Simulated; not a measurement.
# V2F6K2, r2SCAN +U: a self-consistent calculation at fixed positions

Program: an electronic-structure code (development build), plane waves with its own PAW datasets. The cell matches entry 4344527 of the Crystallography Open Database, at 1.014 times its volume per atom.

## Input

Lengths are in Å, energies in eV and positions fractional. Keys for the starting density, mixing and convergence are left out.

```yaml
crystal:
  lattice:
    - [4.14985598, 4.14985598, 0.0]
    - [4.14985598, -4.14985598, 0.0]
    - [0.0, 0.0, 4.14985598]
  atoms:
    - { symbol: V, position: [0.0, 0.5, 0.5] }
    - { symbol: V, position: [0.5, 0.0, 0.5] }
    - { symbol: F, position: [0.0, 0.5, 0.0] }
    - { symbol: F, position: [0.5, 0.0, 0.0] }
    - { symbol: F, position: [0.25, 0.75, 0.5] }
    - { symbol: F, position: [0.75, 0.25, 0.5] }
    - { symbol: F, position: [0.25, 0.25, 0.5] }
    - { symbol: F, position: [0.75, 0.75, 0.5] }
    - { symbol: K, position: [0.0, 0.0, 0.0] }
    - { symbol: K, position: [0.5, 0.5, 0.0] }
kpoints:
  mp_grid: { grid: [3, 3, 4], shift: [0.5, 0.5, 0.5] }
magnetization:
  spin_polarized: true
scf:
  occupations: { method: gaussian, width: 0.0202 }
hamiltonian:
  pseudopotentials: { kind: paw }
  xc: r2scan
  hubbard:
    projectors: all-electron-ortho-atomic
    sites: [{ species: V, l: d, u_eff: 6.17 }]
total_charge: -2
basis:
  ecutwfc: 500
```

## Result

- Free energy: -13765.4551 eV per cell, -1376.5455 eV per atom (its zero depends on the PAW datasets)
- Energy extrapolated to zero smearing: -13765.4541 eV per cell
- Valence electrons: 88
- k-points at the start of the run: 18 (the crystal's symmetry wasn't imposed)
- Spin: collinear
- Total spin moment of the cell: about 7.6 μB

Electrons near each atom are the smooth valence density's integral over a sphere (radii in Å: V 1.40, F 0.96, K 1.40). The spheres may overlap, only waves up to 11 Å⁻¹ are summed, and the values aren't ionic charges. The spin moments are the program's own, from other spheres that don't overlap.

| Atom | Electrons | Spin moment, μB |
|---|---|---|
| V 1 | 12.42 | 2.36 |
| V 2 | 12.75 | 2.76 |
| F 3 | 6.81 | 0.04 |
| F 4 | 6.81 | 0.04 |
| F 5 | 6.81 | 0.05 |
| F 6 | 6.81 | 0.05 |
| F 7 | 6.81 | 0.05 |
| F 8 | 6.81 | 0.05 |
| K 9 | 7.92 | 0.04 |
| K 10 | 7.92 | 0.04 |

Long-wave Fourier components of the smooth valence density, as its integral over the cell times exp(-iG·r), in electrons:

| h k l | d, Å | Re | Im |
|---|---|---|---|
| 0 1 0 | 5.869 | 0.24 | 0.00 |
| 1 0 0 | 5.869 | -0.24 | 0.00 |
| 0 0 1 | 4.150 | -20.1 | 0.00 |
| 1 1 0 | 4.150 | -20.1 | 0.00 |
| 1 -1 0 | 4.150 | -20.1 | 0.00 |
| 0 1 1 | 3.388 | -0.26 | 0.00 |
| 0 1 -1 | 3.388 | -0.26 | 0.00 |
| 1 0 1 | 3.388 | 0.26 | 0.00 |
| 1 0 -1 | 3.388 | 0.26 | 0.00 |
| 0 2 0 | 2.934 | 15.6 | 0.00 |
| 1 1 1 | 2.934 | 15.7 | 0.00 |
| 1 1 -1 | 2.934 | 15.7 | 0.00 |
| 1 -1 1 | 2.934 | 15.7 | 0.00 |
| 1 -1 -1 | 2.934 | 15.7 | 0.00 |

This state isn't known to be the ground state.
